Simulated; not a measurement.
# N4H8MnCl2, r2SCAN: a self-consistent calculation at fixed positions

Program: an electronic-structure code (development build), plane waves with its own PAW datasets. The cell is strained, with displaced atoms. It was generated, and needn't be a real material.

## Input

Lengths are in Å, energies in eV and positions fractional. Keys for the starting density, mixing and convergence are left out.

```yaml
crystal:
  lattice:
    - [4.662392, 4.13318, -0.004177]
    - [4.546705, -4.002039, 0.087639]
    - [1.124751, 0.063944, -4.162508]
  atoms:
    - { symbol: "N", position: [0.263648, 0.836564, 0.600504] }
    - { symbol: "N", position: [0.168058, 0.746845, 0.394096] }
    - { symbol: "N", position: [0.755746, 0.168286, 0.38425] }
    - { symbol: "N", position: [0.851724, 0.244653, 0.638642] }
    - { symbol: H, position: [0.340107, 0.985367, 0.478526] }
    - { symbol: H, position: [0.00279, 0.683001, 0.5359] }
    - { symbol: H, position: [0.681612, 0.020161, 0.532626] }
    - { symbol: H, position: [0.990995, 0.332436, 0.453693] }
    - { symbol: Mn, position: [0.007468, 0.006615, 0.997498] }
    - { symbol: Cl, position: [0.288828, 0.288361, 0.014754] }
    - { symbol: Cl, position: [0.712517, 0.714069, 0.009318] }
    - { symbol: H, position: [0.369147, 0.742339, 0.717463] }
    - { symbol: H, position: [0.263328, 0.628961, 0.309219] }
    - { symbol: H, position: [0.625534, 0.25499, 0.304511] }
    - { symbol: H, position: [0.734925, 0.387773, 0.712334] }
kpoints:
  mp_grid: { grid: [3, 3, 4], shift: [0.5, 0.5, 0.0] }
magnetization:
  spin_polarized: false
scf:
  occupations: { method: fermi_dirac }
  lower_state_search: "off"
hamiltonian:
  pseudopotentials: { kind: paw }
  xc: r2scan
basis:
  ecutwfc: 500
```

## Result

- Free energy: -7739.8516 eV per cell, -515.9901 eV per atom (its zero depends on the PAW datasets)
- Energy extrapolated to zero smearing: -7739.7258 eV per cell
- Valence electrons: 57
- k-points at the start of the run: 19
- Spin: not polarised

Electrons near each atom are the smooth valence density's integral over a sphere (radii in Å: N 1.02, H 0.66, Mn 1.40, Cl 1.28). The spheres may overlap, only waves up to 11 Å⁻¹ are summed, and the values aren't ionic charges.

| Atom | Electrons |
|---|---|
| N 1 | 5.59 |
| N 2 | 5.54 |
| N 3 | 5.34 |
| N 4 | 5.18 |
| H 5 | 0.86 |
| H 6 | 0.74 |
| H 7 | 0.83 |
| H 8 | 0.74 |
| Mn 9 | 13.97 |
| Cl 10 | 6.19 |
| Cl 11 | 6.18 |
| H 12 | 1.03 |
| H 13 | 1.11 |
| H 14 | 0.98 |
| H 15 | 0.81 |

Long-wave Fourier components of the smooth valence density, as its integral over the cell times exp(-iG·r), in electrons:

| h k l | d, Å | Re | Im |
|---|---|---|---|
| 1 0 0 | 6.072 | 14.9 | -0.86 |
| 0 1 0 | 5.943 | 14.9 | -0.51 |
| 1 1 0 | 4.455 | 18.1 | -1.74 |
| 0 0 1 | 4.172 | 6.54 | -0.23 |
| 1 -1 0 | 4.066 | 4.74 | 0.84 |
| 1 0 1 | 3.788 | 6.08 | 0.94 |
| 0 1 1 | 3.686 | 6.35 | -0.78 |
| 1 1 1 | 3.519 | 1.19 | -0.01 |
| 0 1 -1 | 3.195 | 5.45 | -1.46 |
| 1 0 -1 | 3.171 | 6.17 | -0.20 |
| 2 0 0 | 3.036 | -6.12 | 0.30 |
| 0 2 0 | 2.971 | -6.45 | -1.02 |
| 1 -1 1 | 2.946 | 26.5 | -0.57 |
| 1 -1 -1 | 2.879 | 26.7 | 0.14 |

This state isn't known to be the ground state.
